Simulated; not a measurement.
# Y4F4O4, a composed functional: a self-consistent calculation at fixed positions

Program: an electronic-structure code (development build), plane waves with its own PAW datasets. The cell is strained, with displaced atoms. It was generated, and needn't be a real material.

## Input

Lengths are in Å, energies in eV and positions fractional. Keys for the starting density, mixing and convergence are left out.

```yaml
crystal:
  lattice:
    - [6.085107, 3.372085, -0.162758]
    - [-1.82615, 3.021831, -0.02826]
    - [-2.03878, 0.8304, 6.130868]
  atoms:
    - { symbol: "Y", position: [0.117888, 0.651211, 0.720882] }
    - { symbol: "Y", position: [0.634902, 0.120064, 0.738245] }
    - { symbol: "Y", position: [0.356828, 0.867384, 0.269524] }
    - { symbol: "Y", position: [0.88986, 0.347995, 0.276775] }
    - { symbol: F, position: [0.180721, 0.455981, 0.108025] }
    - { symbol: F, position: [0.68166, 0.938108, 0.124276] }
    - { symbol: F, position: [0.320009, 0.052742, 0.885999] }
    - { symbol: F, position: [0.814696, 0.552483, 0.893789] }
    - { symbol: O, position: [0.072372, 0.819336, 0.368071] }
    - { symbol: O, position: [0.559352, 0.320953, 0.357528] }
    - { symbol: O, position: [0.441728, 0.682082, 0.636945] }
    - { symbol: O, position: [0.938762, 0.175549, 0.639687] }
kpoints:
  mp_grid: { grid: [3, 5, 3], shift: [0.0, 0.5, 0.0] }
magnetization:
  spin_polarized: false
scf:
  occupations: { method: fermi_dirac }
  lower_state_search: "off"
hamiltonian:
  pseudopotentials: { kind: paw }
  xc: { exchange: r2scan, correlation: pbe }
basis:
  ecutwfc: 500
```

## Result

- Free energy: -20978.1530 eV per cell, -1748.1794 eV per atom (its zero depends on the PAW datasets)
- Energy extrapolated to zero smearing: -20978.1530 eV per cell
- Valence electrons: 96
- k-points at the start of the run: 23
- Spin: not polarised

Electrons near each atom are the smooth valence density's integral over a sphere (radii in Å: Y 1.40, F 0.96, O 0.95). The spheres may overlap, only waves up to 11 Å⁻¹ are summed, and the values aren't ionic charges.

| Atom | Electrons |
|---|---|
| Y 1 | 9.11 |
| Y 2 | 9.02 |
| Y 3 | 9.09 |
| Y 4 | 9.04 |
| F 5 | 6.84 |
| F 6 | 6.81 |
| F 7 | 6.82 |
| F 8 | 6.84 |
| O 9 | 5.89 |
| O 10 | 5.78 |
| O 11 | 5.81 |
| O 12 | 5.86 |

Long-wave Fourier components of the smooth valence density, as its integral over the cell times exp(-iG·r), in electrons:

| h k l | d, Å | Re | Im |
|---|---|---|---|
| 1 0 0 | 6.763 | 1.46 | -0.86 |
| 0 0 1 | 6.112 | 0.38 | -0.31 |
| 1 0 -1 | 5.172 | 0.52 | 0.89 |
| 1 0 1 | 4.087 | -2.11 | 0.43 |
| 0 1 0 | 3.405 | 1.38 | 1.05 |
| 2 0 0 | 3.382 | -1.74 | -0.86 |
| 0 1 1 | 3.374 | -1.15 | 0.27 |
| 2 0 -1 | 3.302 | -21.4 | -0.27 |
| 1 -1 -1 | 3.151 | -1.06 | -0.59 |
| 1 1 0 | 3.074 | 0.79 | -0.28 |
| 1 0 -2 | 3.065 | 0.45 | 0.03 |
| 0 0 2 | 3.056 | -20.4 | 0.29 |
| 1 -1 0 | 3.010 | -22.1 | 0.38 |
| 1 1 1 | 2.903 | -20.9 | -0.24 |

This state isn't known to be the ground state.
